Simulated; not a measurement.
# Pb2Ti2O6, r2SCAN: a self-consistent calculation at fixed positions

Program: an electronic-structure code (development build), plane waves with its own PAW datasets. The cell matches entry 2107526 of the Crystallography Open Database, at 1.003 times its volume per atom.

## Input

Lengths are in Å, energies in eV and positions fractional. Keys for the starting density, mixing and convergence are left out.

```yaml
crystal:
  lattice:
    - [7.89604946, 0.0, 0.0]
    - [0.0, 3.94802473, 0.0]
    - [0.0, 0.0, 4.04473557]
  atoms:
    - { symbol: Pb, position: [0.0, 0.0, 0.0] }
    - { symbol: Pb, position: [0.5, 0.0, 0.0] }
    - { symbol: Ti, position: [0.25, 0.5, 0.525] }
    - { symbol: Ti, position: [0.75, 0.5, 0.525] }
    - { symbol: O, position: [0.25, 0.5, 0.072] }
    - { symbol: O, position: [0.75, 0.5, 0.072] }
    - { symbol: O, position: [0.25, 0.0, 0.572] }
    - { symbol: O, position: [0.75, 0.0, 0.572] }
    - { symbol: O, position: [0.0, 0.5, 0.572] }
    - { symbol: O, position: [0.5, 0.5, 0.572] }
kpoints:
  mp_grid: { grid: [3, 5, 5], shift: [0.0, 0.5, 0.5] }
magnetization:
  spin_polarized: false
scf:
  occupations: { method: cold, width: 0.1241 }
hamiltonian:
  pseudopotentials: { kind: paw }
  xc: r2scan
basis:
  ecutwfc: 500
```

## Result

- Free energy: -32271.6457 eV per cell, -3227.1646 eV per atom (its zero depends on the PAW datasets)
- Energy extrapolated to zero smearing: -32271.6457 eV per cell
- Valence electrons: 88
- k-points at the start of the run: 18
- Spin: not polarised

Electrons near each atom are the smooth valence density's integral over a sphere (radii in Å: Pb 1.40, Ti 1.40, O 0.95). The spheres may overlap, only waves up to 11 Å⁻¹ are summed, and the values aren't ionic charges.

| Atom | Electrons |
|---|---|
| Pb 1 | 11.78 |
| Pb 2 | 11.78 |
| Ti 3 | 11.83 |
| Ti 4 | 11.83 |
| O 5 | 5.72 |
| O 6 | 5.72 |
| O 7 | 5.73 |
| O 8 | 5.73 |
| O 9 | 5.73 |
| O 10 | 5.73 |

Long-wave Fourier components of the smooth valence density, as its integral over the cell times exp(-iG·r), in electrons:

| h k l | d, Å | Re | Im |
|---|---|---|---|
| 0 0 1 | 4.045 | -7.48 | 7.14 |
| 0 1 0 | 3.948 | -8.68 | 0.00 |
| 2 0 0 | 3.948 | -8.68 | 0.00 |
| 0 1 1 | 2.825 | 19.6 | 1.68 |
| 0 1 -1 | 2.825 | 19.6 | -1.68 |
| 2 0 1 | 2.825 | 19.6 | 1.68 |
| 2 0 -1 | 2.825 | 19.6 | -1.68 |
| 2 1 0 | 2.792 | 18.6 | 0.00 |
| 2 -1 0 | 2.792 | 18.6 | 0.00 |
| 2 1 1 | 2.298 | 19.2 | -7.84 |
| 2 1 -1 | 2.298 | 19.2 | 7.84 |
| 2 -1 1 | 2.298 | 19.2 | -7.84 |
| 2 -1 -1 | 2.298 | 19.2 | 7.84 |
| 0 0 2 | 2.022 | 29.4 | -17.7 |

This state isn't known to be the ground state.
